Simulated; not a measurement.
# Pd4Sb4Te4, a composed functional: a self-consistent calculation at fixed positions

Program: an electronic-structure code (development build), plane waves with its own PAW datasets. The cell matches entry 9012265 of the Crystallography Open Database, at 1.017 times its volume per atom.

## Input

Lengths are in Å, energies in eV and positions fractional. Keys for the starting density, mixing and convergence are left out.

```yaml
crystal:
  lattice:
    - [6.572596, 0.0, 0.0]
    - [0.0, 6.572596, 0.0]
    - [0.0, 0.0, 6.572596]
  atoms:
    - { symbol: Pd, position: [0.99802, 0.99802, 0.99802] }
    - { symbol: Pd, position: [0.50198, 0.00198, 0.49802] }
    - { symbol: Pd, position: [0.49802, 0.50198, 0.00198] }
    - { symbol: Pd, position: [0.00198, 0.49802, 0.50198] }
    - { symbol: Sb, position: [0.62709, 0.62709, 0.62709] }
    - { symbol: Sb, position: [0.87291, 0.37291, 0.12709] }
    - { symbol: Sb, position: [0.12709, 0.87291, 0.37291] }
    - { symbol: Sb, position: [0.37291, 0.12709, 0.87291] }
    - { symbol: Te, position: [0.37278, 0.37278, 0.37278] }
    - { symbol: Te, position: [0.12722, 0.62722, 0.87278] }
    - { symbol: Te, position: [0.87278, 0.12722, 0.62722] }
    - { symbol: Te, position: [0.62722, 0.87278, 0.12722] }
kpoints:
  mp_grid: { grid: [3, 3, 3], shift: [0.0, 0.0, 0.0] }
magnetization:
  spin_polarized: false
scf:
  occupations: { method: fermi_dirac }
  lower_state_search: "off"
hamiltonian:
  pseudopotentials: { kind: paw }
  xc: { exchange: { pbe: 0.51, slater: 0.49 }, correlation: pbe }
basis:
  ecutwfc: 420
```

## Result

- Free energy: -80580.8115 eV per cell, -6715.0676 eV per atom (its zero depends on the PAW datasets)
- Energy extrapolated to zero smearing: -80580.7067 eV per cell
- Valence electrons: 196
- k-points at the start of the run: 4
- Spin: not polarised

Electrons near each atom are the smooth valence density's integral over a sphere (radii in Å: Pd 1.40, Sb 1.40, Te 1.40). The spheres may overlap, only waves up to 11 Å⁻¹ are summed, and the values aren't ionic charges.

| Atom | Electrons |
|---|---|
| Pd 1 | 17.38 |
| Pd 2 | 17.38 |
| Pd 3 | 17.38 |
| Pd 4 | 17.38 |
| Sb 5 | 13.02 |
| Sb 6 | 13.02 |
| Sb 7 | 13.02 |
| Sb 8 | 13.02 |
| Te 9 | 14.09 |
| Te 10 | 14.09 |
| Te 11 | 14.09 |
| Te 12 | 14.09 |

Long-wave Fourier components of the smooth valence density, as its integral over the cell times exp(-iG·r), in electrons:

| h k l | d, Å | Re | Im |
|---|---|---|---|
| 0 1 1 | 4.647 | 0.00 | 2.29 |
| 0 1 -1 | 4.647 | 0.00 | 2.29 |
| 1 0 1 | 4.647 | 0.00 | 2.29 |
| 1 0 -1 | 4.647 | 0.00 | -2.29 |
| 1 1 0 | 4.647 | 0.00 | 2.29 |
| 1 -1 0 | 4.647 | 0.00 | 2.29 |
| 1 1 1 | 3.795 | 25.0 | 1.08 |
| 1 1 -1 | 3.795 | 25.0 | -1.08 |
| 1 -1 1 | 3.795 | 25.0 | -1.08 |
| 1 -1 -1 | 3.795 | 25.0 | 1.08 |
| 0 0 2 | 3.286 | 47.6 | 0.00 |
| 0 2 0 | 3.286 | 47.6 | 0.00 |
| 2 0 0 | 3.286 | 47.6 | 0.00 |
| 0 1 2 | 2.939 | 0.00 | -0.32 |

This state isn't known to be the ground state.
